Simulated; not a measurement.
# Ir3K, PBE: a self-consistent calculation at fixed positions

Program: an electronic-structure code (development build), plane waves with its own PAW datasets. The cell is a known structure type with other elements put in, then strained and with its atoms displaced. It was generated, and needn't be a real material.

## Input

Lengths are in Å, energies in eV and positions fractional. Keys for the starting density, mixing and convergence are left out.

```yaml
crystal:
  lattice:
    - [-0.007035, 3.678449, 3.670948]
    - [3.677788, -0.003004, 3.666917]
    - [3.680824, 3.677454, -0.00604]
  atoms:
    - { symbol: Ir, position: [0.507998, 0.485845, 0.489844] }
    - { symbol: K, position: [0.000545, 0.005795, 0.998111] }
    - { symbol: Ir, position: [0.254617, 0.251327, 0.244777] }
    - { symbol: Ir, position: [0.743206, 0.759397, 0.758283] }
kpoints:
  mp_grid: { grid: [4, 4, 4], shift: [0.0, 0.5, 0.5] }
magnetization:
  spin_polarized: false
scf:
  occupations: { method: fermi_dirac }
  lower_state_search: "off"
hamiltonian:
  pseudopotentials: { kind: paw }
  xc: pbe
basis:
  ecutwfc: 420
```

## Result

- Free energy: -37335.3786 eV per cell, -9333.8446 eV per atom (its zero depends on the PAW datasets)
- Energy extrapolated to zero smearing: -37335.1774 eV per cell
- Valence electrons: 60
- k-points at the start of the run: 32
- Spin: not polarised

Electrons near each atom are the smooth valence density's integral over a sphere (radii in Å: Ir 1.40, K 1.40). The spheres may overlap, only waves up to 11 Å⁻¹ are summed, and the values aren't ionic charges.

| Atom | Electrons |
|---|---|
| Ir 1 | 15.30 |
| K 2 | 7.95 |
| Ir 3 | 15.37 |
| Ir 4 | 15.37 |

Long-wave Fourier components of the smooth valence density, as its integral over the cell times exp(-iG·r), in electrons:

| h k l | d, Å | Re | Im |
|---|---|---|---|
| 1 0 0 | 4.252 | -7.23 | 0.61 |
| 0 0 1 | 4.250 | -5.21 | -0.75 |
| 0 1 0 | 4.245 | -5.62 | -1.39 |
| 1 1 1 | 4.241 | -7.07 | -1.45 |
| 0 1 1 | 3.683 | -5.90 | 2.68 |
| 1 0 1 | 3.679 | -5.82 | 0.28 |
| 1 1 0 | 3.672 | -5.82 | 0.85 |
| 1 -1 0 | 2.604 | 29.6 | -0.34 |
| 1 0 -1 | 2.604 | 29.6 | -0.75 |
| 1 1 2 | 2.602 | 29.5 | 0.55 |
| 0 1 -1 | 2.600 | 29.6 | -0.40 |
| 2 1 1 | 2.598 | 29.6 | -0.20 |
| 1 2 1 | 2.597 | 29.4 | 0.14 |
| 1 -1 -1 | 2.222 | -1.61 | 1.53 |

This state isn't known to be the ground state.
